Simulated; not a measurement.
# Ge6Yb6Ag5Cu, a composed functional: a self-consistent calculation at fixed positions

Program: an electronic-structure code (development build), plane waves with its own PAW datasets. The cell is a crystal's, with a point defect. It was generated, and needn't be a real material.

## Input

Lengths are in Å, energies in eV and positions fractional. Keys for the starting density, mixing and convergence are left out.

```yaml
crystal:
  lattice:
    - [7.103164, 0.097546, -0.015868]
    - [-3.476417, 6.11731, 4.492065]
    - [3.457793, -5.80084, 4.009177]
  atoms:
    - { symbol: Ge, position: [0.989507, 0.974483, 0.970834] }
    - { symbol: Ge, position: [0.979386, 0.474007, 0.494685] }
    - { symbol: Yb, position: [0.540332, 0.973174, 0.018658] }
    - { symbol: Yb, position: [0.572043, 0.523989, 0.533224] }
    - { symbol: Yb, position: [0.412291, 0.731998, 0.272581] }
    - { symbol: Yb, position: [0.448164, 0.181071, 0.776227] }
    - { symbol: Yb, position: [0.983939, 0.815511, 0.242861] }
    - { symbol: Yb, position: [0.995899, 0.296742, 0.736212] }
    - { symbol: Ge, position: [0.369656, 0.074348, 0.367592] }
    - { symbol: Ge, position: [0.333846, 0.587337, 0.900241] }
    - { symbol: Ge, position: [0.661956, 0.414355, 0.099167] }
    - { symbol: Ge, position: [0.714021, 0.977882, 0.595564] }
    - { symbol: Ag, position: [0.212272, 0.251235, 0.225409] }
    - { symbol: Ag, position: [0.264589, 0.785419, 0.754922] }
    - { symbol: Ag, position: [0.704834, 0.147292, 0.387979] }
    - { symbol: Ag, position: [0.731386, 0.648141, 0.88523] }
    - { symbol: Cu, position: [0.022659, 0.397567, 0.111315] }
    - { symbol: Ag, position: [0.006256, 0.889956, 0.612169] }
kpoints:
  mp_grid: { grid: [3, 3, 3], shift: [0.0, 0.0, 0.0] }
magnetization:
  spin_polarized: false
scf:
  occupations: { method: gaussian, width: 0.1648 }
  lower_state_search: "off"
hamiltonian:
  pseudopotentials: { kind: paw }
  xc:
    exchange: { pbe: { weight: 1.0, kappa: 0.674, mu: 0.1931 } }
    correlation: lyp
basis:
  ecutwfc: 420
```

## Result

- Free energy: -152594.0940 eV per cell, -8477.4497 eV per atom (its zero depends on the PAW datasets)
- Energy extrapolated to zero smearing: -152593.9640 eV per cell
- Valence electrons: 342
- k-points at the start of the run: 14
- Spin: not polarised

Electrons near each atom are the smooth valence density's integral over a sphere (radii in Å: Ge 1.40, Yb 1.40, Ag 1.40, Cu 1.40). The spheres may overlap, only waves up to 11 Å⁻¹ are summed, and the values aren't ionic charges.

| Atom | Electrons |
|---|---|
| Ge 1 | 13.09 |
| Ge 2 | 12.97 |
| Yb 3 | 22.32 |
| Yb 4 | 22.16 |
| Yb 5 | 22.15 |
| Yb 6 | 22.21 |
| Yb 7 | 22.15 |
| Yb 8 | 22.14 |
| Ge 9 | 13.47 |
| Ge 10 | 13.28 |
| Ge 11 | 12.97 |
| Ge 12 | 13.31 |
| Ag 13 | 18.14 |
| Ag 14 | 18.23 |
| Ag 15 | 18.42 |
| Ag 16 | 18.23 |
| Cu 17 | 18.50 |
| Ag 18 | 18.29 |

Long-wave Fourier components of the smooth valence density, as its integral over the cell times exp(-iG·r), in electrons:

| h k l | d, Å | Re | Im |
|---|---|---|---|
| 0 1 0 | 7.187 | 14.3 | 4.06 |
| 0 0 1 | 6.688 | 4.82 | 1.70 |
| 1 0 0 | 6.186 | -5.10 | 1.31 |
| 1 -1 1 | 6.036 | 0.87 | 13.7 |
| 0 1 -1 | 5.993 | -4.24 | 6.25 |
| 1 -1 0 | 5.461 | -12.7 | 2.50 |
| 1 0 1 | 5.429 | -8.96 | -12.9 |
| 0 1 1 | 4.241 | -0.79 | 4.23 |
| 1 1 0 | 4.172 | -3.00 | -9.70 |
| 1 -2 1 | 4.093 | 17.2 | -2.92 |
| 1 0 -1 | 3.983 | 3.82 | -10.1 |
| 1 -1 2 | 3.890 | 12.8 | -5.57 |
| 0 2 -1 | 3.725 | -17.3 | 6.54 |
| 0 2 0 | 3.593 | -3.23 | 15.2 |

This state isn't known to be the ground state.
